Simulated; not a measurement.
# K23, a composed functional: a self-consistent calculation at fixed positions

Program: an electronic-structure code (development build), plane waves with its own PAW datasets. The cell is a slab in vacuum. It was generated, and needn't be a real material.

## Input

Lengths are in Å, energies in eV and positions fractional. Keys for the starting density, mixing and convergence are left out.

```yaml
crystal:
  lattice:
    - [3.749956, 0.0, 0.0]
    - [-1.859883, -3.23344, 0.0]
    - [0.0, 0.0, 80.996496]
  atoms:
    - { symbol: K, position: [0.258054, 0.232718, 0.018876] }
    - { symbol: K, position: [0.710043, 0.702746, 0.058972] }
    - { symbol: K, position: [0.161775, 0.216312, 0.097481] }
    - { symbol: K, position: [0.6964, 0.739769, 0.137804] }
    - { symbol: K, position: [0.171963, 0.230312, 0.177996] }
    - { symbol: K, position: [0.640927, 0.709423, 0.214632] }
    - { symbol: K, position: [0.126565, 0.219594, 0.254767] }
    - { symbol: K, position: [0.628708, 0.739946, 0.29335] }
    - { symbol: K, position: [0.124476, 0.201425, 0.33315] }
    - { symbol: K, position: [0.549385, 0.699503, 0.37241] }
    - { symbol: K, position: [0.036926, 0.171697, 0.411295] }
    - { symbol: K, position: [0.551587, 0.666516, 0.45027] }
    - { symbol: K, position: [0.01888, 0.186312, 0.490117] }
    - { symbol: K, position: [0.474516, 0.651038, 0.530282] }
    - { symbol: K, position: [0.941016, 0.179163, 0.567443] }
    - { symbol: K, position: [0.456425, 0.657476, 0.606181] }
    - { symbol: K, position: [0.945556, 0.171131, 0.64663] }
    - { symbol: K, position: [0.426298, 0.657534, 0.686063] }
    - { symbol: K, position: [0.926445, 0.156142, 0.724735] }
    - { symbol: K, position: [0.384081, 0.643052, 0.765077] }
    - { symbol: K, position: [0.922215, 0.162099, 0.802768] }
    - { symbol: K, position: [0.389294, 0.656619, 0.842504] }
    - { symbol: K, position: [0.857281, 0.153427, 0.882715] }
kpoints:
  mp_grid: { grid: [6, 6, 1], shift: [0.5, 0.5, 0.0] }
magnetization:
  spin_polarized: false
scf:
  occupations: { method: fermi_dirac }
  lower_state_search: "off"
hamiltonian:
  pseudopotentials: { kind: paw }
  xc: { exchange: { rpw86: 0.35, rpbe: 0.65 }, correlation: lda }
basis:
  ecutwfc: 420
```

## Result

- Free energy: -36032.4687 eV per cell, -1566.6291 eV per atom (its zero depends on the PAW datasets)
- Energy extrapolated to zero smearing: -36032.1713 eV per cell
- Valence electrons: 207
- k-points at the start of the run: 18
- Spin: not polarised

Electrons near each atom are the smooth valence density's integral over a sphere (radii in Å: K 1.40). The spheres may overlap, only waves up to 11 Å⁻¹ are summed, and the values aren't ionic charges.

| Atom | Electrons |
|---|---|
| K 1 | 7.87 |
| K 2 | 7.90 |
| K 3 | 7.90 |
| K 4 | 7.89 |
| K 5 | 7.90 |
| K 6 | 7.90 |
| K 7 | 7.90 |
| K 8 | 7.90 |
| K 9 | 7.90 |
| K 10 | 7.90 |
| K 11 | 7.90 |
| K 12 | 7.90 |
| K 13 | 7.89 |
| K 14 | 7.90 |
| K 15 | 7.91 |
| K 16 | 7.89 |
| K 17 | 7.89 |
| K 18 | 7.90 |
| K 19 | 7.90 |
| K 20 | 7.90 |
| K 21 | 7.90 |
| K 22 | 7.89 |
| K 23 | 7.87 |

Long-wave Fourier components of the smooth valence density, as its integral over the cell times exp(-iG·r), in electrons:

| h k l | d, Å | Re | Im |
|---|---|---|---|
| 0 0 1 | 80.996 | -21.3 | -6.89 |
| 0 0 2 | 40.498 | -17.3 | -12.3 |
| 0 0 3 | 26.999 | -12.0 | -15.2 |
| 0 0 4 | 20.249 | -5.16 | -16.6 |
| 0 0 5 | 16.199 | 0.67 | -14.2 |
| 0 0 6 | 13.499 | 2.65 | -12.9 |
| 0 0 7 | 11.571 | 5.01 | -7.25 |
| 0 0 8 | 10.125 | 2.80 | -4.41 |
| 0 0 9 | 9.000 | 4.23 | -0.79 |
| 0 0 10 | 8.100 | 2.08 | 1.73 |
| 0 0 11 | 7.363 | -0.30 | -0.43 |
| 0 0 12 | 6.750 | -4.33 | -3.10 |
| 0 0 13 | 6.231 | -3.80 | -4.77 |
| 0 0 14 | 5.785 | -1.10 | -4.29 |

This state isn't known to be the ground state.
